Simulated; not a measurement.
# CoGa, HSE06: a self-consistent calculation at fixed positions

Program: an electronic-structure code (development build), plane waves with its own PAW datasets. The cell matches entry 1540151 of the Crystallography Open Database, at 0.963 times its volume per atom.

## Input

Lengths are in Å, energies in eV and positions fractional. Keys for the starting density, mixing and convergence are left out.

```yaml
crystal:
  lattice:
    - [2.84240294, 0.0, 0.0]
    - [0.0, 2.84240294, 0.0]
    - [0.0, 0.0, 2.84240294]
  atoms:
    - { symbol: Co, position: [0.0, 0.0, 0.0], spin: 3.0 }
    - { symbol: Ga, position: [0.5, 0.5, 0.5] }
kpoints:
  mp_grid: { grid: [6, 6, 6], shift: [0, 0, 0] }
magnetization:
  spin_polarized: true
scf:
  occupations: { method: fermi_dirac, width: 0.1318 }
hamiltonian:
  pseudopotentials: { kind: paw }
  xc: hse06
basis:
  ecutwfc: 420
```

## Result

- Free energy: -8907.8063 eV per cell, -4453.9032 eV per atom (its zero depends on the PAW datasets)
- Energy extrapolated to zero smearing: -8907.7916 eV per cell
- Valence electrons: 30
- k-points at the start of the run: 20
- Spin: collinear
- Total spin moment of the cell: about 0.6 μB

Electrons near each atom are the smooth valence density's integral over a sphere (radii in Å: Co 1.39, Ga 1.40). The spheres may overlap, only waves up to 11 Å⁻¹ are summed, and the values aren't ionic charges. The spin moments are the program's own, from other spheres that don't overlap.

| Atom | Electrons | Spin moment, μB |
|---|---|---|
| Co 1 | 17.06 | 0.84 |
| Ga 2 | 12.47 | -0.07 |

Long-wave Fourier components of the smooth valence density, as its integral over the cell times exp(-iG·r), in electrons:

| h k l | d, Å | Re | Im |
|---|---|---|---|
| 0 0 1 | 2.842 | 3.51 | 0.00 |
| 0 1 0 | 2.842 | 3.51 | 0.00 |
| 1 0 0 | 2.842 | 3.51 | 0.00 |
| 0 1 1 | 2.010 | 16.6 | 0.00 |
| 0 1 -1 | 2.010 | 16.6 | 0.00 |
| 1 0 1 | 2.010 | 16.6 | 0.00 |
| 1 0 -1 | 2.010 | 16.6 | 0.00 |
| 1 1 0 | 2.010 | 16.6 | 0.00 |
| 1 -1 0 | 2.010 | 16.6 | 0.00 |
| 1 1 1 | 1.641 | 2.04 | 0.00 |
| 1 1 -1 | 1.641 | 2.04 | 0.00 |
| 1 -1 1 | 1.641 | 2.04 | 0.00 |
| 1 -1 -1 | 1.641 | 2.04 | 0.00 |
| 0 0 2 | 1.421 | 11.7 | 0.00 |

This state isn't known to be the ground state.
